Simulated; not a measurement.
# Sr4Pd4Al2, a composed functional: a self-consistent calculation at fixed positions

Program: an electronic-structure code (development build), plane waves with its own PAW datasets. The cell matches entry 1561386 of the Crystallography Open Database, at 1.013 times its volume per atom.

## Input

Lengths are in Å, energies in eV and positions fractional. Keys for the starting density, mixing and convergence are left out.

```yaml
crystal:
  lattice:
    - [0.0, 7.824688, 3.03483846]
    - [5.22963171, 0.0, 3.03483846]
    - [5.22963171, 7.824688, 0.0]
  atoms:
    - { symbol: Sr, position: [0.4051, 0.6416, 0.69362] }
    - { symbol: Sr, position: [0.6416, 0.4051, 0.25968] }
    - { symbol: Sr, position: [0.99032, 0.55638, 0.6084] }
    - { symbol: Sr, position: [0.55638, 0.99032, 0.8449] }
    - { symbol: Pd, position: [0.991, 0.069, 0.25358] }
    - { symbol: Pd, position: [0.069, 0.991, 0.68642] }
    - { symbol: Pd, position: [0.56358, 0.99642, 0.181] }
    - { symbol: Pd, position: [0.99642, 0.56358, 0.259] }
    - { symbol: Al, position: [0.0, 0.0, 0.0] }
    - { symbol: Al, position: [0.25, 0.25, 0.25] }
kpoints:
  mp_grid: { grid: [4, 4, 4], shift: [0.5, 0.5, 0.0] }
magnetization:
  spin_polarized: false
scf:
  occupations: { method: fermi_dirac, width: 0.0287 }
  lower_state_search: "off"
hamiltonian:
  pseudopotentials: { kind: paw }
  xc: { exchange: { pbe: 0.86, rpw86: 0.14 }, correlation: pbesol }
basis:
  ecutwfc: 420
```

## Result

- Free energy: -43267.1196 eV per cell, -4326.7120 eV per atom (its zero depends on the PAW datasets)
- Energy extrapolated to zero smearing: -43267.1110 eV per cell
- Valence electrons: 118
- k-points at the start of the run: 15
- Spin: not polarised

Electrons near each atom are the smooth valence density's integral over a sphere (radii in Å: Sr 1.40, Pd 1.40, Al 1.40). The spheres may overlap, only waves up to 11 Å⁻¹ are summed, and the values aren't ionic charges.

| Atom | Electrons |
|---|---|
| Sr 1 | 8.06 |
| Sr 2 | 8.06 |
| Sr 3 | 8.06 |
| Sr 4 | 8.06 |
| Pd 5 | 17.31 |
| Pd 6 | 17.31 |
| Pd 7 | 17.31 |
| Pd 8 | 17.31 |
| Al 9 | 2.15 |
| Al 10 | 2.15 |

Long-wave Fourier components of the smooth valence density, as its integral over the cell times exp(-iG·r), in electrons:

| h k l | d, Å | Re | Im |
|---|---|---|---|
| 1 1 1 | 4.977 | -3.48 | 22.2 |
| 0 1 0 | 4.977 | 22.2 | 3.48 |
| 1 0 0 | 4.977 | 22.2 | 3.48 |
| 0 0 1 | 4.977 | -3.48 | -22.2 |
| 1 -1 0 | 4.348 | -8.95 | 0.00 |
| 1 1 2 | 4.348 | -8.95 | 0.00 |
| 2 0 2 | 3.912 | -45.2 | 0.00 |
| 2 0 1 | 3.700 | -7.28 | -20.3 |
| 1 -1 1 | 3.700 | -7.28 | 20.3 |
| 2 1 2 | 3.700 | -20.3 | 7.28 |
| 1 0 2 | 3.700 | -20.3 | -7.28 |
| 2 -1 1 | 3.133 | 18.8 | 0.00 |
| 2 1 3 | 3.133 | -18.8 | 0.00 |
| 1 2 2 | 2.968 | -7.30 | 7.62 |

This state isn't known to be the ground state.
